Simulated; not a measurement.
# Sn4Ti, PBE: a self-consistent calculation at fixed positions

Program: an electronic-structure code (development build), plane waves with its own PAW datasets. The system is an isolated atom, molecule or cluster in a periodic box.

## Input

Lengths are in Å, energies in eV and positions fractional. Keys for the starting density, mixing and convergence are left out.

```yaml
crystal:
  lattice:
    - [13.63559, 0.0, 0.0]
    - [0.0, 13.63559, 0.0]
    - [0.0, 0.0, 13.63559]
  atoms:
    - { symbol: Sn, position: [0.5, 0.345581139, 0.36751538] }
    - { symbol: Sn, position: [0.5, 0.654418861, 0.36751538] }
    - { symbol: Ti, position: [0.5, 0.5, 0.5], spin: 1 }
    - { symbol: Sn, position: [0.345581139, 0.5, 0.63248462] }
    - { symbol: Sn, position: [0.654418861, 0.5, 0.63248462] }
kpoints:
  mp_grid: { grid: [1, 1, 1], shift: [0.0, 0.0, 0.0] }
magnetization:
  spin_polarized: true
scf:
  occupations: { method: gaussian, width: 0.0102 }
hamiltonian:
  pseudopotentials: { kind: paw }
  xc: pbe
basis:
  ecutwfc: 420
```

## Result

- Free energy: -26587.3351 eV per cell, -5317.4670 eV per atom (its zero depends on the PAW datasets)
- Energy extrapolated to zero smearing: -26587.3351 eV per cell
- Valence electrons: 68
- k-points at the start of the run: 1
- Spin: collinear
- Total spin moment of the cell: about 6.0 μB

Electrons near each atom are the smooth valence density's integral over a sphere (radii in Å: Sn 1.40, Ti 1.40). The spheres may overlap, only waves up to 11 Å⁻¹ are summed, and the values aren't ionic charges. The spin moments are the program's own, from other spheres that don't overlap.

| Atom | Electrons | Spin moment, μB |
|---|---|---|
| Sn 1 | 12.03 | 0.27 |
| Sn 2 | 12.03 | 0.27 |
| Ti 3 | 10.73 | 1.62 |
| Sn 4 | 12.03 | 0.27 |
| Sn 5 | 12.03 | 0.27 |

Long-wave Fourier components of the smooth valence density, as its integral over the cell times exp(-iG·r), in electrons:

| h k l | d, Å | Re | Im |
|---|---|---|---|
| 0 0 1 | 13.636 | -48.1 | 0.00 |
| 0 1 0 | 13.636 | -54.0 | 0.00 |
| 1 0 0 | 13.636 | -54.0 | 0.00 |
| 0 1 1 | 9.642 | 38.9 | -8.40 |
| 0 1 -1 | 9.642 | 38.9 | 8.40 |
| 1 0 1 | 9.642 | 38.9 | 8.40 |
| 1 0 -1 | 9.642 | 38.9 | -8.40 |
| 1 1 0 | 9.642 | 40.9 | 0.00 |
| 1 -1 0 | 9.642 | 40.9 | 0.00 |
| 1 1 1 | 7.872 | -30.3 | 0.00 |
| 1 1 -1 | 7.872 | -30.3 | 0.00 |
| 1 -1 1 | 7.872 | -30.3 | 0.00 |
| 1 -1 -1 | 7.872 | -30.3 | 0.00 |
| 0 0 2 | 6.818 | 6.12 | 0.00 |

This state isn't known to be the ground state.
